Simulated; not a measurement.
# TaCo3, HSE06: a self-consistent calculation at fixed positions

Program: an electronic-structure code (development build), plane waves with its own PAW datasets. The cell is a known structure type with other elements put in, at an estimated volume. It was generated, and needn't be a real material.

## Input

Lengths are in Å, energies in eV and positions fractional. Keys for the starting density, mixing and convergence are left out.

```yaml
crystal:
  lattice:
    - [0.0, 3.34772151, 0.0]
    - [3.34772151, 0.0, 0.0]
    - [1.67386026, 1.67386026, -3.87530138]
  atoms:
    - { symbol: Ta, position: [0.0, 0.0, 0.0] }
    - { symbol: Co, position: [0.5, 0.5, 0.0], spin: 3.0 }
    - { symbol: Co, position: [0.25, 0.75, 0.5], spin: 3.0 }
    - { symbol: Co, position: [0.75, 0.25, 0.5], spin: 3.0 }
kpoints:
  mp_grid: { grid: [6, 6, 5], shift: [0, 0, 0] }
magnetization:
  spin_polarized: true
scf:
  occupations: { method: fermi_dirac }
hamiltonian:
  pseudopotentials: { kind: paw }
  xc: hse06
basis:
  ecutwfc: 420
```

## Result

- Free energy: -25304.2003 eV per cell, -6326.0501 eV per atom (its zero depends on the PAW datasets)
- Energy extrapolated to zero smearing: -25304.1879 eV per cell
- Valence electrons: 64
- k-points at the start of the run: 55
- Spin: collinear
- Total spin moment of the cell: about 3.4 μB

Electrons near each atom are the smooth valence density's integral over a sphere (radii in Å: Ta 1.40, Co 1.39). The spheres may overlap, only waves up to 11 Å⁻¹ are summed, and the values aren't ionic charges. The spin moments are the program's own, from other spheres that don't overlap.

| Atom | Electrons | Spin moment, μB |
|---|---|---|
| Ta 1 | 11.83 | -0.30 |
| Co 2 | 17.72 | 1.18 |
| Co 3 | 17.40 | 1.49 |
| Co 4 | 17.40 | 1.49 |

Long-wave Fourier components of the smooth valence density, as the integral over the cell of the density times exp(-iG·r), in electrons:

| h k l | d, Å | Re | Im |
|---|---|---|---|
| 0 0 1 | 3.875 | -5.63 | 0.00 |
| 0 1 0 | 3.073 | -6.07 | 0.00 |
| 0 1 1 | 3.073 | -6.07 | 0.00 |
| 1 0 0 | 3.073 | -6.08 | 0.00 |
| 1 0 1 | 3.073 | -6.08 | 0.00 |
| 1 1 1 | 2.367 | -6.28 | 0.00 |
| 1 -1 0 | 2.367 | -6.28 | 0.00 |
| 0 1 2 | 2.045 | -6.18 | 0.00 |
| 0 1 -1 | 2.045 | -6.18 | 0.00 |
| 1 0 2 | 2.045 | -6.16 | 0.00 |
| 1 0 -1 | 2.045 | -6.16 | 0.00 |
| 1 1 0 | 2.020 | 32.4 | 0.00 |
| 1 1 2 | 2.020 | 32.4 | 0.00 |
| 1 -1 1 | 2.020 | 32.4 | 0.00 |

This state isn't known to be the ground state.
